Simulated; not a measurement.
# BOCH3, r2SCAN: a self-consistent calculation at fixed positions

Program: an electronic-structure code (development build), plane waves with its own PAW datasets. The system is an isolated atom, molecule or cluster in a periodic box.

## Input

Lengths are in Å, energies in eV and positions fractional. Keys for the starting density, mixing and convergence are left out.

```yaml
crystal:
  lattice:
    - [11.756838, 0.0, 0.0]
    - [0.0, 10.331955, 0.0]
    - [0.0, 0.0, 9.558027]
  atoms:
    - { symbol: B, position: [0.616655903, 0.446173001, 0.425879441], spin: 1.0 }
    - { symbol: O, position: [0.506998297, 0.410305599, 0.491791282] }
    - { symbol: C, position: [0.442350546, 0.511721786, 0.502663482], spin: 1.0 }
    - { symbol: H, position: [0.643636307, 0.550763111, 0.431260135] }
    - { symbol: H, position: [0.356363693, 0.485997174, 0.558455537] }
    - { symbol: H, position: [0.480969765, 0.589694401, 0.574120559] }
kpoints:
  mp_grid: { grid: [1, 1, 1], shift: [0.0, 0.0, 0.0] }
magnetization:
  spin_polarized: true
scf:
  occupations: { method: fermi_dirac }
hamiltonian:
  pseudopotentials: { kind: paw }
  xc: r2scan
basis:
  ecutwfc: 500
```

## Result

- Free energy: -1019.6243 eV per cell, -169.9374 eV per atom (its zero depends on the PAW datasets)
- Energy extrapolated to zero smearing: -1019.6243 eV per cell
- Valence electrons: 16
- k-points at the start of the run: 1
- Spin: collinear
- Total spin moment of the cell: about 2.0 μB

Electrons near each atom are the smooth valence density's integral over a sphere (radii in Å: B 1.15, O 0.95, C 1.06, H 0.66). The spheres may overlap, only waves up to 11 Å⁻¹ are summed, and the values aren't ionic charges. The spin moments are the program's own, from other spheres that don't overlap.

| Atom | Electrons | Spin moment, μB |
|---|---|---|
| B 1 | 3.14 | 0.10 |
| O 2 | 6.02 | 0.07 |
| C 3 | 4.63 | 0.20 |
| H 4 | 0.85 | 0.03 |
| H 5 | 0.79 | 0.01 |
| H 6 | 0.82 | 0.01 |

Long-wave Fourier components of the smooth valence density, as its integral over the cell times exp(-iG·r), in electrons:

| h k l | d, Å | Re | Im |
|---|---|---|---|
| 1 0 0 | 11.757 | -13.7 | 0.64 |
| 0 1 0 | 10.332 | -14.0 | -3.10 |
| 0 0 1 | 9.558 | -14.7 | -1.15 |
| 1 1 0 | 7.761 | 12.5 | 2.46 |
| 1 -1 0 | 7.761 | 11.3 | -3.27 |
| 1 0 1 | 7.416 | 14.1 | 0.36 |
| 1 0 -1 | 7.416 | 11.3 | -1.10 |
| 0 1 1 | 7.016 | 12.2 | 3.90 |
| 0 1 -1 | 7.016 | 13.4 | 1.94 |
| 1 1 1 | 6.025 | -12.3 | -3.34 |
| 1 1 -1 | 6.025 | -10.8 | -1.77 |
| 1 -1 1 | 6.025 | -12.3 | 2.48 |
| 1 -1 -1 | 6.025 | -8.74 | 3.37 |
| 2 0 0 | 5.878 | 8.75 | -0.27 |

This state isn't known to be the ground state.
